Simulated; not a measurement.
# ErRh3B2, PBE: a self-consistent calculation at fixed positions

Program: an electronic-structure code (development build), plane waves with its own PAW datasets. The cell is strained, with displaced atoms. It was generated, and needn't be a real material.

## Input

Lengths are in Å, energies in eV and positions fractional. Keys for the starting density, mixing and convergence are left out.

```yaml
crystal:
  lattice:
    - [2.749712, 4.718444, 0.016957]
    - [2.585262, -4.623188, -0.184795]
    - [0.115849, -0.067211, -3.194189]
  atoms:
    - { symbol: Er, position: [0.005726, 0.968684, 0.112678] }
    - { symbol: Rh, position: [0.475612, 0.485292, 0.516586] }
    - { symbol: Rh, position: [0.492354, 0.969418, 0.497723] }
    - { symbol: Rh, position: [0.982892, 0.504687, 0.498505] }
    - { symbol: B, position: [0.316797, 0.615438, 0.899462] }
    - { symbol: B, position: [0.685736, 0.391089, 0.902423] }
kpoints:
  mp_grid: { grid: [4, 4, 6], shift: [0.0, 0.5, 0.0] }
magnetization:
  spin_polarized: false
scf:
  occupations: { method: fermi_dirac }
  lower_state_search: "off"
hamiltonian:
  pseudopotentials: { kind: paw }
  xc: pbe
basis:
  ecutwfc: 420
```

## Result

- Free energy: -31608.1161 eV per cell, -5268.0193 eV per atom (its zero depends on the PAW datasets)
- Energy extrapolated to zero smearing: -31607.8038 eV per cell
- Valence electrons: 79
- k-points at the start of the run: 48
- Spin: not polarised

Electrons near each atom are the smooth valence density's integral over a sphere (radii in Å: Er 1.40, Rh 1.40, B 1.15). The spheres may overlap, only waves up to 11 Å⁻¹ are summed, and the values aren't ionic charges.

| Atom | Electrons |
|---|---|
| Er 1 | 20.15 |
| Rh 2 | 17.02 |
| Rh 3 | 16.56 |
| Rh 4 | 16.85 |
| B 5 | 3.40 |
| B 6 | 3.31 |

Long-wave Fourier components of the smooth valence density, as its integral over the cell times exp(-iG·r), in electrons:

| h k l | d, Å | Re | Im |
|---|---|---|---|
| 1 0 0 | 4.700 | 2.52 | -1.94 |
| 1 -1 0 | 4.665 | 2.66 | -3.25 |
| 0 1 0 | 4.550 | 0.42 | 5.37 |
| 0 0 1 | 3.187 | -19.8 | -7.04 |
| 2 -1 0 | 2.731 | 5.91 | -9.09 |
| 0 1 1 | 2.715 | 20.4 | -10.1 |
| 1 -1 -1 | 2.688 | 21.1 | 4.71 |
| 1 0 1 | 2.686 | 18.9 | -9.79 |
| 1 1 0 | 2.661 | 5.46 | 1.29 |
| 1 -2 0 | 2.642 | 4.64 | -0.40 |
| 1 0 -1 | 2.592 | 18.6 | 10.5 |
| 1 -1 1 | 2.579 | 16.3 | -10.4 |
| 0 1 -1 | 2.517 | 15.7 | 10.9 |
| 2 0 0 | 2.350 | 35.3 | 4.34 |

This state isn't known to be the ground state.
